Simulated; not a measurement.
# In2Na2, a composed functional: a self-consistent calculation at fixed positions

Program: an electronic-structure code (development build), plane waves with its own PAW datasets. The cell is strained, with displaced atoms. It was generated, and needn't be a real material.

## Input

Lengths are in Å, energies in eV and positions fractional. Keys for the starting density, mixing and convergence are left out.

```yaml
crystal:
  lattice:
    - [-0.014898, 3.745557, 3.691232]
    - [3.773664, -0.071371, 3.747705]
    - [3.698435, 3.726801, 0.003858]
  atoms:
    - { symbol: In, position: [0.519906, 0.502183, 0.490762] }
    - { symbol: In, position: [0.760066, 0.744484, 0.747299] }
    - { symbol: Na, position: [0.996667, 0.999766, 0.999789] }
    - { symbol: Na, position: [0.249301, 0.242611, 0.247369] }
kpoints:
  mp_grid: { grid: [3, 2, 3], shift: [0, 0, 0] }
magnetization:
  spin_polarized: false
scf:
  occupations: { method: fermi_dirac }
hamiltonian:
  pseudopotentials: { kind: paw }
  xc:
    exchange: pbe
    correlation: pbe
    exx: [{ coeff: 0.193, omega: 0.559 }, { coeff: 0.111 }]
basis:
  ecutwfc: 420
```

## Result

The hybrid ran on the mesh above. Its free energy and density were then corrected to a 4×4×4 mesh, by adding the change that a PBE run showed between the two meshes.

- Free energy: -14174.6775 eV per cell, -3543.6694 eV per atom (its zero depends on the PAW datasets)
- Valence electrons: 44
- k-points at the start of the run: 10
- Spin: not polarised

Electrons near each atom are the smooth valence density's integral over a sphere (radii in Å: In 1.40, Na 1.40). The spheres may overlap, only waves up to 11 Å⁻¹ are summed, and the values aren't ionic charges.

| Atom | Electrons |
|---|---|
| In 1 | 11.39 |
| In 2 | 11.39 |
| Na 3 | 8.27 |
| Na 4 | 8.27 |

Long-wave Fourier components of the smooth valence density, as its integral over the cell times exp(-iG·r), in electrons:

| h k l | d, Å | Re | Im |
|---|---|---|---|
| 0 1 0 | 4.401 | -2.32 | 2.48 |
| 1 0 0 | 4.313 | -1.53 | 3.62 |
| 1 1 1 | 4.292 | -2.85 | -1.31 |
| 0 0 1 | 4.285 | -2.27 | 1.69 |
| 1 0 1 | 3.771 | -0.01 | -0.18 |
| 0 1 1 | 3.742 | 0.02 | -0.50 |
| 1 1 0 | 3.717 | -0.07 | -1.17 |
| 1 -1 0 | 2.688 | 26.1 | -1.56 |
| 0 1 -1 | 2.666 | 26.0 | -0.18 |
| 1 2 1 | 2.658 | 25.8 | 0.40 |
| 2 1 1 | 2.629 | 25.5 | -1.12 |
| 1 1 2 | 2.625 | 25.7 | 0.57 |
| 1 0 -1 | 2.616 | 25.5 | -1.68 |
| 1 -1 1 | 2.296 | 0.50 | 0.23 |

This state isn't known to be the ground state.
